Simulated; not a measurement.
# I2Cd4As6, a composed functional: a self-consistent calculation at fixed positions

Program: an electronic-structure code (development build), plane waves with its own PAW datasets. The cell is disordered. It was generated, and needn't be a real material.

## Input

Lengths are in Å, energies in eV and positions fractional. Keys for the starting density, mixing and convergence are left out.

```yaml
crystal:
  lattice:
    - [6.392254, -1.931099, 0.522484]
    - [0.014229, 7.767108, 0.109195]
    - [1.229039, 1.669908, 6.633053]
  atoms:
    - { symbol: I, position: [0.912512, 0.822459, 0.355306] }
    - { symbol: I, position: [0.053172, 0.287501, 0.29579] }
    - { symbol: Cd, position: [0.52928, 0.549957, 0.247262] }
    - { symbol: Cd, position: [0.837645, 0.967943, 0.920466] }
    - { symbol: Cd, position: [0.41971, 0.960466, 0.229216] }
    - { symbol: Cd, position: [0.135733, 0.597302, 0.639529] }
    - { symbol: As, position: [0.766042, 0.346553, 0.019697] }
    - { symbol: As, position: [0.187419, 0.692611, 0.02825] }
    - { symbol: As, position: [0.27038, 0.284575, 0.880617] }
    - { symbol: As, position: [0.629395, 0.627655, 0.784346] }
    - { symbol: As, position: [0.249869, 0.081702, 0.588793] }
    - { symbol: As, position: [0.634974, 0.996082, 0.568651] }
kpoints:
  mp_grid: { grid: [3, 3, 3], shift: [0.0, 0.0, 0.5] }
magnetization:
  spin_polarized: false
scf:
  occupations: { method: fermi_dirac }
  lower_state_search: "off"
hamiltonian:
  pseudopotentials: { kind: paw }
  xc: { exchange: rpbe, correlation: lda }
basis:
  ecutwfc: 420
```

## Result

- Free energy: -77823.0513 eV per cell, -6485.2543 eV per atom (its zero depends on the PAW datasets)
- Energy extrapolated to zero smearing: -77822.9383 eV per cell
- Valence electrons: 204
- k-points at the start of the run: 14
- Spin: not polarised

Electrons near each atom are the smooth valence density's integral over a sphere (radii in Å: I 1.40, Cd 1.40, As 1.40). The spheres may overlap, only waves up to 11 Å⁻¹ are summed, and the values aren't ionic charges.

| Atom | Electrons |
|---|---|
| I 1 | 15.12 |
| I 2 | 15.10 |
| Cd 3 | 18.59 |
| Cd 4 | 18.63 |
| Cd 5 | 18.63 |
| Cd 6 | 18.59 |
| As 7 | 13.75 |
| As 8 | 13.70 |
| As 9 | 13.72 |
| As 10 | 13.77 |
| As 11 | 13.78 |
| As 12 | 13.78 |

Long-wave Fourier components of the smooth valence density, as its integral over the cell times exp(-iG·r), in electrons:

| h k l | d, Å | Re | Im |
|---|---|---|---|
| 0 1 0 | 7.049 | 6.94 | 14.8 |
| 0 0 1 | 6.480 | 9.42 | -8.20 |
| 1 0 0 | 6.188 | 0.95 | -6.73 |
| 0 1 1 | 5.787 | -13.8 | -9.81 |
| 1 -1 0 | 5.738 | 8.48 | 14.3 |
| 1 0 1 | 5.222 | -0.80 | 21.3 |
| 1 -1 -1 | 4.329 | 5.45 | -3.20 |
| 1 -1 1 | 4.263 | -1.51 | 9.31 |
| 0 1 -1 | 4.151 | -13.7 | -4.61 |
| 1 1 1 | 4.132 | 1.92 | -12.6 |
| 1 1 0 | 4.013 | -9.63 | 5.10 |
| 1 0 -1 | 3.978 | -2.37 | 3.41 |
| 1 -2 0 | 3.654 | -10.2 | 5.70 |
| 0 2 1 | 3.624 | 14.6 | 22.9 |

This state isn't known to be the ground state.
